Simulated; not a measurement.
# Si18C17Be, r2SCAN: a self-consistent calculation at fixed positions

Program: an electronic-structure code (development build), plane waves with its own PAW datasets. The cell is a crystal's, with a point defect. It was generated, and needn't be a real material.

## Input

Lengths are in Å, energies in eV and positions fractional. Keys for the starting density, mixing and convergence are left out.

```yaml
crystal:
  lattice:
    - [9.15443174, 0.0, 0.0]
    - [-4.57721587, 7.92797045, 0.0]
    - [0.0, 0.0, 4.92813575]
  atoms:
    - { symbol: Si, position: [0.111111111, 0.888888889, 0.0] }
    - { symbol: Si, position: [0.111111111, 0.222222222, 0.0] }
    - { symbol: Si, position: [0.111111111, 0.555555556, 0.0] }
    - { symbol: Si, position: [0.444444444, 0.888888889, 0.0] }
    - { symbol: Si, position: [0.444444444, 0.222222222, 0.0] }
    - { symbol: Si, position: [0.444444444, 0.555555556, 0.0] }
    - { symbol: Si, position: [0.777777778, 0.888888889, 0.0] }
    - { symbol: Si, position: [0.777777778, 0.222222222, 0.0] }
    - { symbol: Si, position: [0.777777778, 0.555555556, 0.0] }
    - { symbol: Si, position: [0.222222222, 0.777777778, 0.5] }
    - { symbol: Si, position: [0.222222222, 0.111111111, 0.5] }
    - { symbol: Si, position: [0.222222222, 0.444444444, 0.5] }
    - { symbol: Si, position: [0.555555556, 0.777777778, 0.5] }
    - { symbol: Si, position: [0.555555556, 0.111111111, 0.5] }
    - { symbol: Si, position: [0.555555556, 0.444444444, 0.5] }
    - { symbol: Si, position: [0.888888889, 0.777777778, 0.5] }
    - { symbol: Si, position: [0.888888889, 0.111111111, 0.5] }
    - { symbol: Si, position: [0.888888889, 0.444444444, 0.5] }
    - { symbol: C, position: [0.111111111, 0.888888889, 0.379] }
    - { symbol: C, position: [0.111111111, 0.222222222, 0.379] }
    - { symbol: C, position: [0.111111111, 0.555555556, 0.379] }
    - { symbol: C, position: [0.444444444, 0.888888889, 0.379] }
    - { symbol: C, position: [0.444444444, 0.222222222, 0.379] }
    - { symbol: C, position: [0.444444444, 0.555555556, 0.379] }
    - { symbol: C, position: [0.777777778, 0.888888889, 0.379] }
    - { symbol: C, position: [0.777777778, 0.222222222, 0.379] }
    - { symbol: C, position: [0.777777778, 0.555555556, 0.379] }
    - { symbol: C, position: [0.222222222, 0.777777778, 0.879] }
    - { symbol: C, position: [0.222222222, 0.111111111, 0.879] }
    - { symbol: C, position: [0.222222222, 0.444444444, 0.879] }
    - { symbol: C, position: [0.555555556, 0.777777778, 0.879] }
    - { symbol: C, position: [0.555555556, 0.111111111, 0.879] }
    - { symbol: C, position: [0.555555556, 0.444444444, 0.879] }
    - { symbol: C, position: [0.888888889, 0.777777778, 0.879] }
    - { symbol: C, position: [0.888888889, 0.111111111, 0.879] }
    - { symbol: Be, position: [0.888888889, 0.444444444, 0.879], spin: 2.0 }
kpoints:
  mp_grid: { grid: [3, 3, 4], shift: [0.0, 0.0, 0.0] }
magnetization:
  spin_polarized: true
scf:
  occupations: { method: fermi_dirac, width: 0.0471 }
hamiltonian:
  pseudopotentials: { kind: paw }
  xc: r2scan
basis:
  ecutwfc: 500
```

## Result

- Free energy: -15877.5169 eV per cell, -441.0421 eV per atom (its zero depends on the PAW datasets)
- Energy extrapolated to zero smearing: -15877.5067 eV per cell
- Valence electrons: 142
- k-points at the start of the run: 10
- Spin: collinear
- Total spin moment of the cell: about 1.5 μB

Electrons near each atom are the smooth valence density's integral over a sphere (radii in Å: Si 1.40, C 1.06, Be 1.31). The spheres may overlap, only waves up to 11 Å⁻¹ are summed, and the values aren't ionic charges. The spin moments are the program's own, from other spheres that don't overlap.

| Atom | Electrons | Spin moment, μB |
|---|---|---|
| Si 1 | 4.69 | 0.00 |
| Si 2 | 4.69 | 0.00 |
| Si 3 | 4.59 | 0.03 |
| Si 4 | 4.70 | 0.00 |
| Si 5 | 4.69 | 0.00 |
| Si 6 | 4.70 | 0.00 |
| Si 7 | 4.70 | 0.00 |
| Si 8 | 4.59 | 0.03 |
| Si 9 | 4.59 | 0.03 |
| Si 10 | 4.69 | 0.00 |
| Si 11 | 4.70 | 0.00 |
| Si 12 | 4.69 | 0.00 |
| Si 13 | 4.70 | 0.00 |
| Si 14 | 4.69 | 0.00 |
| Si 15 | 4.69 | 0.00 |
| Si 16 | 4.69 | 0.00 |
| Si 17 | 4.69 | 0.00 |
| Si 18 | 4.54 | 0.08 |
| C 19 | 4.38 | 0.00 |
| C 20 | 4.38 | 0.00 |
| C 21 | 4.35 | 0.07 |
| C 22 | 4.37 | 0.00 |
| C 23 | 4.38 | 0.00 |
| C 24 | 4.37 | 0.00 |
| C 25 | 4.37 | 0.00 |
| C 26 | 4.35 | 0.07 |
| C 27 | 4.35 | 0.07 |
| C 28 | 4.36 | 0.03 |
| C 29 | 4.38 | 0.00 |
| C 30 | 4.36 | 0.03 |
| C 31 | 4.38 | 0.00 |
| C 32 | 4.36 | 0.03 |
| C 33 | 4.36 | 0.03 |
| C 34 | 4.36 | 0.03 |
| C 35 | 4.36 | 0.03 |
| Be 36 | 3.68 | 0.20 |

Long-wave Fourier components of the smooth valence density, as its integral over the cell times exp(-iG·r), in electrons:

| h k l | d, Å | Re | Im |
|---|---|---|---|
| 0 1 0 | 7.928 | 1.79 | 0.65 |
| 1 0 0 | 7.928 | -1.46 | -1.23 |
| 1 -1 0 | 7.928 | 1.79 | 0.65 |
| 0 0 1 | 4.928 | -1.23 | -1.21 |
| 1 1 0 | 4.577 | 0.91 | 1.57 |
| 1 -2 0 | 4.577 | -1.82 | 0.00 |
| 2 -1 0 | 4.577 | 0.91 | 1.57 |
| 0 1 1 | 4.185 | 0.74 | 1.56 |
| 0 1 -1 | 4.185 | 1.58 | -0.70 |
| 1 0 1 | 4.185 | -0.18 | -1.72 |
| 1 0 -1 | 4.185 | -1.73 | 0.14 |
| 1 -1 1 | 4.185 | 0.74 | 1.56 |
| 1 -1 -1 | 4.185 | 1.58 | -0.70 |
| 0 2 0 | 3.964 | -1.37 | -1.14 |

This state isn't known to be the ground state.
